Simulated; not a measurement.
# Cr3Si6, PBE: a self-consistent calculation at fixed positions

Program: an electronic-structure code (development build), plane waves with its own PAW datasets. The cell is strained, with displaced atoms. It was generated, and needn't be a real material.

## Input

Lengths are in Å, energies in eV and positions fractional. Keys for the starting density, mixing and convergence are left out.

```yaml
crystal:
  lattice:
    - [2.221658, 3.88792, -0.014889]
    - [-2.174999, 3.860981, -0.071345]
    - [0.081083, -0.071506, 6.257721]
  atoms:
    - { symbol: Cr, position: [0.457923, 0.009639, 0.803138] }
    - { symbol: Cr, position: [0.972902, 0.509459, 0.131915] }
    - { symbol: Cr, position: [0.432455, 0.549488, 0.507228] }
    - { symbol: Si, position: [0.159843, 0.60479, 0.790882] }
    - { symbol: Si, position: [0.27297, 0.970872, 0.193936] }
    - { symbol: Si, position: [0.177467, 0.119993, 0.529297] }
    - { symbol: Si, position: [0.731027, 0.348101, 0.889373] }
    - { symbol: Si, position: [0.660245, 0.182323, 0.118758] }
    - { symbol: Si, position: [0.843852, 0.855822, 0.468244] }
kpoints:
  mp_grid: { grid: [5, 5, 3], shift: [0.5, 0.0, 0.5] }
magnetization:
  spin_polarized: false
scf:
  occupations: { method: fermi_dirac }
  lower_state_search: "off"
hamiltonian:
  pseudopotentials: { kind: paw }
  xc: pbe
basis:
  ecutwfc: 420
```

## Result

- Free energy: -13941.7869 eV per cell, -1549.0874 eV per atom (its zero depends on the PAW datasets)
- Energy extrapolated to zero smearing: -13941.7167 eV per cell
- Valence electrons: 66
- k-points at the start of the run: 38
- Spin: not polarised

Electrons near each atom are the smooth valence density's integral over a sphere (radii in Å: Cr 1.40, Si 1.40). The spheres may overlap, only waves up to 11 Å⁻¹ are summed, and the values aren't ionic charges.

| Atom | Electrons |
|---|---|
| Cr 1 | 14.29 |
| Cr 2 | 14.23 |
| Cr 3 | 14.21 |
| Si 4 | 4.28 |
| Si 5 | 4.14 |
| Si 6 | 4.51 |
| Si 7 | 4.61 |
| Si 8 | 4.50 |
| Si 9 | 3.96 |

Long-wave Fourier components of the smooth valence density, as the integral over the cell of the density times exp(-iG·r), in electrons:

| h k l | d, Å | Re | Im |
|---|---|---|---|
| 0 0 1 | 6.255 | 0.48 | 3.18 |
| 1 1 0 | 3.873 | -8.85 | -1.54 |
| 1 0 0 | 3.844 | -8.31 | -5.65 |
| 0 1 0 | 3.802 | -7.79 | 1.70 |
| 1 1 -1 | 3.327 | -17.7 | -1.17 |
| 0 1 -1 | 3.299 | 3.63 | -17.9 |
| 1 0 1 | 3.292 | 14.9 | -9.85 |
| 1 1 1 | 3.260 | -17.4 | -3.43 |
| 1 0 -1 | 3.258 | 6.54 | 21.4 |
| 0 1 1 | 3.202 | 4.65 | 8.59 |
| 0 0 2 | 3.127 | 1.88 | -4.84 |
| 1 1 -2 | 2.461 | 15.0 | -0.32 |
| 0 1 -2 | 2.456 | -13.4 | -10.3 |
| 1 0 2 | 2.440 | 0.21 | -12.5 |

This state isn't known to be the ground state. Spin polarisation was switched off, and a magnetic state may lie much lower.
